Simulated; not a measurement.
# Ru2Si2Pd, PBEsol: a self-consistent calculation at fixed positions

Program: an electronic-structure code (development build), plane waves with its own PAW datasets. The cell is a known structure type with other elements put in, at an estimated volume. It was generated, and needn't be a real material.

## Input

Lengths are in Å, energies in eV and positions fractional. Keys for the starting density, mixing and convergence are left out.

```yaml
crystal:
  lattice:
    - [0.0, 3.990119, 0.0]
    - [3.990119, 0.0, 0.0]
    - [1.99506, 1.99506, -4.639543]
  atoms:
    - { symbol: Ru, position: [0.75, 0.25, 0.5] }
    - { symbol: Ru, position: [0.25, 0.75, 0.5] }
    - { symbol: Si, position: [0.38, 0.38, 0.24] }
    - { symbol: Si, position: [0.62, 0.62, 0.76] }
    - { symbol: Pd, position: [0.0, 0.0, 0.0] }
kpoints:
  mp_grid: { grid: [5, 5, 4], shift: [0.0, 0.0, 0.0] }
magnetization:
  spin_polarized: false
scf:
  occupations: { method: fermi_dirac }
  lower_state_search: "off"
hamiltonian:
  pseudopotentials: { kind: paw }
  xc: pbesol
basis:
  ecutwfc: 420
```

## Result

- Free energy: -19783.5122 eV per cell, -3956.7024 eV per atom (its zero depends on the PAW datasets)
- Energy extrapolated to zero smearing: -19783.4217 eV per cell
- Valence electrons: 58
- k-points at the start of the run: 33
- Spin: not polarised

Electrons near each atom are the smooth valence density's integral over a sphere (radii in Å: Ru 1.40, Si 1.40, Pd 1.40). The spheres may overlap, only waves up to 11 Å⁻¹ are summed, and the values aren't ionic charges.

| Atom | Electrons |
|---|---|
| Ru 1 | 15.53 |
| Ru 2 | 15.53 |
| Si 3 | 4.20 |
| Si 4 | 4.20 |
| Pd 5 | 17.05 |

Long-wave Fourier components of the smooth valence density, as its integral over the cell times exp(-iG·r), in electrons:

| h k l | d, Å | Re | Im |
|---|---|---|---|
| 0 0 1 | 4.639 | -10.5 | 0.00 |
| 0 1 1 | 3.666 | 10.8 | 0.00 |
| 0 1 0 | 3.666 | 10.8 | 0.00 |
| 1 0 0 | 3.666 | 10.8 | 0.00 |
| 1 0 1 | 3.666 | 10.8 | 0.00 |
| 1 1 1 | 2.821 | -5.34 | 0.00 |
| 1 -1 0 | 2.821 | -5.34 | 0.00 |
| 0 1 2 | 2.445 | 10.3 | 0.00 |
| 1 0 2 | 2.445 | 10.3 | 0.00 |
| 1 0 -1 | 2.445 | 10.3 | 0.00 |
| 0 1 -1 | 2.445 | 10.3 | 0.00 |
| 1 -1 -1 | 2.411 | 24.6 | 0.00 |
| 1 1 0 | 2.411 | 24.6 | 0.00 |
| 1 1 2 | 2.411 | 24.6 | 0.00 |

This state isn't known to be the ground state.
